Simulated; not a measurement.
# Co2CuPr2, PBE: a self-consistent calculation at fixed positions

Program: an electronic-structure code (development build), plane waves with its own PAW datasets. The cell is a known structure type with other elements put in, then strained and with its atoms displaced. It was generated, and needn't be a real material.

## Input

Lengths are in Å, energies in eV and positions fractional. Keys for the starting density, mixing and convergence are left out.

```yaml
crystal:
  lattice:
    - [-2.065651, 2.757187, 4.290641]
    - [4.12176, -0.005519, -0.001027]
    - [2.058246, 2.755579, -4.293162]
  atoms:
    - { symbol: Co, position: [0.741938, 0.479989, 0.730788] }
    - { symbol: Co, position: [0.283608, 0.552233, 0.336818] }
    - { symbol: Cu, position: [0.955707, 0.000168, 0.932671] }
    - { symbol: Pr, position: [0.298299, 0.815675, 0.731333] }
    - { symbol: Pr, position: [0.648113, 0.169582, 0.283719] }
kpoints:
  mp_grid: { grid: [4, 5, 4], shift: [0.0, 0.5, 0.5] }
magnetization:
  spin_polarized: false
scf:
  occupations: { method: fermi_dirac }
  lower_state_search: "off"
hamiltonian:
  pseudopotentials: { kind: paw }
  xc: pbe
basis:
  ecutwfc: 420
```

## Result

- Free energy: -30745.9022 eV per cell, -6149.1804 eV per atom (its zero depends on the PAW datasets)
- Energy extrapolated to zero smearing: -30745.5140 eV per cell
- Valence electrons: 79
- k-points at the start of the run: 40
- Spin: not polarised

Electrons near each atom are the smooth valence density's integral over a sphere (radii in Å: Co 1.39, Cu 1.40, Pr 1.40). The spheres may overlap, only waves up to 11 Å⁻¹ are summed, and the values aren't ionic charges.

| Atom | Electrons |
|---|---|
| Co 1 | 16.76 |
| Co 2 | 16.67 |
| Cu 3 | 18.63 |
| Pr 4 | 10.55 |
| Pr 5 | 10.57 |

Long-wave Fourier components of the smooth valence density, as its integral over the cell times exp(-iG·r), in electrons:

| h k l | d, Å | Re | Im |
|---|---|---|---|
| 0 0 1 | 4.640 | 2.92 | 9.13 |
| 1 0 0 | 4.636 | 4.38 | 3.59 |
| 1 0 -1 | 4.291 | 31.7 | -1.51 |
| 1 -1 -1 | 3.716 | -6.34 | -7.70 |
| 0 1 0 | 3.715 | -4.64 | 3.04 |
| 1 -1 0 | 3.305 | -0.63 | 2.60 |
| 0 1 1 | 3.297 | 15.2 | 1.87 |
| 1 0 1 | 2.756 | -0.59 | 16.4 |
| 0 1 -1 | 2.619 | 22.1 | -4.65 |
| 2 -1 -1 | 2.618 | 13.5 | 3.18 |
| 1 -1 -2 | 2.616 | 34.2 | 1.48 |
| 1 1 0 | 2.613 | 26.3 | 3.35 |
| 1 0 -2 | 2.540 | 6.11 | -9.51 |
| 2 0 -1 | 2.538 | 21.8 | 4.69 |

This state isn't known to be the ground state.
